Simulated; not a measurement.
# Sb6YCs2Na, r2SCAN: a self-consistent calculation at fixed positions

Program: an electronic-structure code (development build), plane waves with its own PAW datasets. The cell is a known structure type with other elements put in, then strained and with its atoms displaced. It was generated, and needn't be a real material.

## Input

Lengths are in Å, energies in eV and positions fractional. Keys for the starting density, mixing and convergence are left out.

```yaml
crystal:
  lattice:
    - [0.083326, 5.150029, 5.222505]
    - [5.274034, 0.001755, 5.304076]
    - [5.217968, 5.175534, 0.057821]
  atoms:
    - { symbol: Sb, position: [0.753914, 0.245204, 0.256056] }
    - { symbol: Sb, position: [0.236574, 0.75722, 0.254603] }
    - { symbol: Sb, position: [0.243385, 0.755102, 0.746415] }
    - { symbol: Sb, position: [0.749761, 0.244235, 0.757668] }
    - { symbol: Sb, position: [0.25194, 0.249831, 0.742632] }
    - { symbol: Sb, position: [0.761739, 0.74652, 0.24474] }
    - { symbol: "Y", position: [0.999145, 0.997241, 0.001155] }
    - { symbol: Cs, position: [0.258281, 0.244624, 0.251776] }
    - { symbol: Cs, position: [0.751404, 0.743763, 0.753549] }
    - { symbol: Na, position: [0.502462, 0.495748, 0.491134] }
kpoints:
  mp_grid: { grid: [3, 3, 3], shift: [0.5, 0.0, 0.5] }
magnetization:
  spin_polarized: false
scf:
  occupations: { method: gaussian, width: 0.1275 }
  lower_state_search: "off"
hamiltonian:
  pseudopotentials: { kind: paw }
  xc: r2scan
basis:
  ecutwfc: 500
```

## Result

- Free energy: -55710.3946 eV per cell, -5571.0395 eV per atom (its zero depends on the PAW datasets)
- Energy extrapolated to zero smearing: -55710.3810 eV per cell
- Valence electrons: 128
- k-points at the start of the run: 14
- Spin: not polarised

Electrons near each atom are the smooth valence density's integral over a sphere (radii in Å: Sb 1.40, Y 1.40, Cs 1.40, Na 1.40). The spheres may overlap, only waves up to 11 Å⁻¹ are summed, and the values aren't ionic charges.

| Atom | Electrons |
|---|---|
| Sb 1 | 13.16 |
| Sb 2 | 13.18 |
| Sb 3 | 13.15 |
| Sb 4 | 13.16 |
| Sb 5 | 13.13 |
| Sb 6 | 13.16 |
| Y 7 | 9.87 |
| Cs 8 | 6.76 |
| Cs 9 | 6.76 |
| Na 10 | 8.99 |

Long-wave Fourier components of the smooth valence density, as its integral over the cell times exp(-iG·r), in electrons:

| h k l | d, Å | Re | Im |
|---|---|---|---|
| 1 1 1 | 6.059 | 1.21 | -0.41 |
| 0 1 0 | 6.056 | 2.36 | -0.07 |
| 0 0 1 | 5.971 | 0.17 | -0.53 |
| 1 0 0 | 5.931 | 3.18 | 0.20 |
| 1 1 0 | 5.233 | 28.9 | 2.11 |
| 0 1 1 | 5.203 | 28.8 | 0.92 |
| 1 0 1 | 5.162 | 28.8 | 0.70 |
| 1 2 1 | 3.740 | 1.70 | 0.65 |
| 0 1 -1 | 3.683 | 1.63 | 0.43 |
| 1 1 2 | 3.674 | 1.58 | 2.65 |
| 2 1 1 | 3.666 | 1.62 | 0.19 |
| 1 -1 0 | 3.655 | 1.64 | -3.21 |
| 1 0 -1 | 3.641 | 1.46 | 2.48 |
| 1 2 0 | 3.176 | 0.16 | 0.03 |

This state isn't known to be the ground state.
